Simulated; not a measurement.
# O3WAl, CAM-B3LYP: a self-consistent calculation at fixed positions

Program: an electronic-structure code (development build), plane waves with its own PAW datasets. The cell is a known structure type with other elements put in, at an estimated volume. It was generated, and needn't be a real material.

## Input

Lengths are in Å, energies in eV and positions fractional. Keys for the starting density, mixing and convergence are left out.

```yaml
crystal:
  lattice:
    - [3.605939, 0.0, 0.0]
    - [0.0, 3.605939, 0.0]
    - [0.0, 0.0, 3.605939]
  atoms:
    - { symbol: O, position: [0.5, 0.5, 0.0] }
    - { symbol: O, position: [0.0, 0.5, 0.5] }
    - { symbol: O, position: [0.5, 0.0, 0.5] }
    - { symbol: W, position: [0.5, 0.5, 0.5], spin: 1.0 }
    - { symbol: Al, position: [0.0, 0.0, 0.0] }
kpoints:
  mp_grid: { grid: [5, 5, 5], shift: [0, 0, 0] }
magnetization:
  spin_polarized: true
scf:
  occupations: { method: fermi_dirac }
hamiltonian:
  pseudopotentials: { kind: paw }
  xc: cam_b3lyp
basis:
  ecutwfc: 420
```

## Result

- Free energy: -12655.4417 eV per cell, -2531.0883 eV per atom (its zero depends on the PAW datasets)
- Energy extrapolated to zero smearing: -12655.4396 eV per cell
- Valence electrons: 35
- k-points at the start of the run: 10
- Spin: collinear, with every site's spin moment under 0.01 μB

Electrons near each atom are the smooth valence density's integral over a sphere (radii in Å: O 0.95, W 1.40, Al 1.40). The spheres may overlap, only waves up to 11 Å⁻¹ are summed, and the values aren't ionic charges.

| Atom | Electrons |
|---|---|
| O 1 | 6.11 |
| O 2 | 6.11 |
| O 3 | 6.11 |
| W 4 | 15.18 |
| Al 5 | 2.02 |

Long-wave Fourier components of the smooth valence density, as its integral over the cell times exp(-iG·r), in electrons:

| h k l | d, Å | Re | Im |
|---|---|---|---|
| 0 0 1 | 3.606 | -12.6 | 0.00 |
| 0 1 0 | 3.606 | -12.6 | 0.00 |
| 1 0 0 | 3.606 | -12.6 | 0.00 |
| 0 1 1 | 2.550 | 2.15 | 0.00 |
| 0 1 -1 | 2.550 | 2.15 | 0.00 |
| 1 0 1 | 2.550 | 2.15 | 0.00 |
| 1 0 -1 | 2.550 | 2.15 | 0.00 |
| 1 1 0 | 2.550 | 2.15 | 0.00 |
| 1 -1 0 | 2.550 | 2.15 | 0.00 |
| 1 1 1 | 2.082 | 5.55 | 0.00 |
| 1 1 -1 | 2.082 | 5.55 | 0.00 |
| 1 -1 1 | 2.082 | 5.55 | 0.00 |
| 1 -1 -1 | 2.082 | 5.55 | 0.00 |
| 0 0 2 | 1.803 | 11.1 | 0.00 |

This state isn't known to be the ground state.
